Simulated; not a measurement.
# TlSn, PBE: a self-consistent calculation at fixed positions

Program: an electronic-structure code (development build), plane waves with its own PAW datasets. The cell is a known structure type with other elements put in, then strained and with its atoms displaced. It was generated, and needn't be a real material.

## Input

Lengths are in Å, energies in eV and positions fractional. Keys for the starting density, mixing and convergence are left out.

```yaml
crystal:
  lattice:
    - [3.891272, 0.049989, -0.035487]
    - [0.049989, 3.863762, 0.036838]
    - [-0.035487, 0.036838, 3.895327]
  atoms:
    - { symbol: Tl, position: [0.991014, 0.913135, 0.986318] }
    - { symbol: Sn, position: [0.421594, 0.577324, 0.387564] }
kpoints:
  mp_grid: { grid: [5, 5, 5], shift: [0.5, 0.5, 0.5] }
magnetization:
  spin_polarized: false
scf:
  occupations: { method: fermi_dirac }
  lower_state_search: "off"
hamiltonian:
  pseudopotentials: { kind: paw }
  xc: pbe
basis:
  ecutwfc: 420
```

## Result

- Free energy: -17467.3458 eV per cell, -8733.6729 eV per atom (its zero depends on the PAW datasets)
- Energy extrapolated to zero smearing: -17467.3299 eV per cell
- Valence electrons: 27
- k-points at the start of the run: 63
- Spin: not polarised

Electrons near each atom are the smooth valence density's integral over a sphere (radii in Å: Tl 1.40, Sn 1.40). The spheres may overlap, only waves up to 11 Å⁻¹ are summed, and the values aren't ionic charges.

| Atom | Electrons |
|---|---|
| Tl 1 | 11.37 |
| Sn 2 | 12.20 |

Long-wave Fourier components of the smooth valence density, as its integral over the cell times exp(-iG·r), in electrons:

| h k l | d, Å | Re | Im |
|---|---|---|---|
| 0 0 1 | 3.894 | 1.19 | -5.60 |
| 1 0 0 | 3.890 | 0.03 | -4.13 |
| 0 1 0 | 3.862 | -1.24 | 9.02 |
| 1 0 -1 | 2.778 | 13.7 | -1.79 |
| 1 1 0 | 2.777 | 12.8 | 3.63 |
| 0 1 1 | 2.769 | 12.5 | 5.37 |
| 1 0 1 | 2.727 | 8.77 | 7.76 |
| 0 1 -1 | 2.716 | 8.20 | -4.13 |
| 1 -1 0 | 2.706 | 9.47 | 3.23 |
| 1 1 1 | 2.262 | -0.96 | -0.99 |
| 1 1 -1 | 2.260 | -0.56 | 6.25 |
| 1 -1 -1 | 2.250 | -1.91 | -4.18 |
| 1 -1 1 | 2.195 | 4.76 | -7.57 |
| 0 0 2 | 1.947 | 4.31 | 5.56 |

This state isn't known to be the ground state.
